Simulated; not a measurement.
# Au2Ti2, ωPBEh: a self-consistent calculation at fixed positions

Program: an electronic-structure code (development build), plane waves with its own PAW datasets. The cell is strained, with displaced atoms. It was generated, and needn't be a real material.

## Input

Lengths are in Å, energies in eV and positions fractional. Keys for the starting density, mixing and convergence are left out.

```yaml
crystal:
  lattice:
    - [6.534748, -0.040488, -0.082522]
    - [-0.020244, 3.23696, 0.030926]
    - [-0.041261, 0.030926, 3.246875]
  atoms:
    - { symbol: Au, position: [0.01104, 0.000915, 0.994178] }
    - { symbol: Au, position: [0.50773, 0.997031, 0.007969] }
    - { symbol: Ti, position: [0.244421, 0.513068, 0.505613] }
    - { symbol: Ti, position: [0.756001, 0.495172, 0.49872] }
kpoints:
  mp_grid: { grid: [2, 3, 3], shift: [0, 0, 0] }
magnetization:
  spin_polarized: false
scf:
  occupations: { method: gaussian, width: 0.0838 }
hamiltonian:
  pseudopotentials: { kind: paw }
  xc: wpbeh
basis:
  ecutwfc: 420
```

## Result

The hybrid ran on the mesh above. Its free energy and density were then corrected to a 3×6×6 mesh, by adding the change that a PBE run showed between the two meshes.

- Free energy: -31281.9844 eV per cell, -7820.4961 eV per atom (its zero depends on the PAW datasets)
- Valence electrons: 62
- k-points at the start of the run: 10
- Spin: not polarised

Electrons near each atom are the smooth valence density's integral over a sphere (radii in Å: Au 1.40, Ti 1.40). The spheres may overlap, only waves up to 11 Å⁻¹ are summed, and the values aren't ionic charges.

| Atom | Electrons |
|---|---|
| Au 1 | 18.07 |
| Au 2 | 18.02 |
| Ti 3 | 10.75 |
| Ti 4 | 10.73 |

Long-wave Fourier components of the smooth valence density, as its integral over the cell times exp(-iG·r), in electrons:

| h k l | d, Å | Re | Im |
|---|---|---|---|
| 1 0 0 | 6.533 | 0.74 | -0.35 |
| 2 0 0 | 3.266 | 9.64 | -2.95 |
| 0 0 1 | 3.246 | 9.75 | 0.04 |
| 0 1 0 | 3.236 | 9.79 | 0.56 |
| 1 0 -1 | 2.936 | -0.90 | -1.24 |
| 1 -1 0 | 2.914 | -1.30 | 0.01 |
| 1 1 0 | 2.886 | 0.24 | -0.52 |
| 1 0 1 | 2.878 | -0.17 | 0.76 |
| 2 0 -1 | 2.332 | 28.8 | -1.84 |
| 0 1 1 | 2.314 | 28.6 | -0.45 |
| 2 -1 0 | 2.313 | 28.5 | -1.92 |
| 2 1 0 | 2.285 | 28.2 | -2.23 |
| 2 0 1 | 2.274 | 28.0 | -2.31 |
| 0 1 -1 | 2.270 | 28.0 | 0.09 |

This state isn't known to be the ground state.
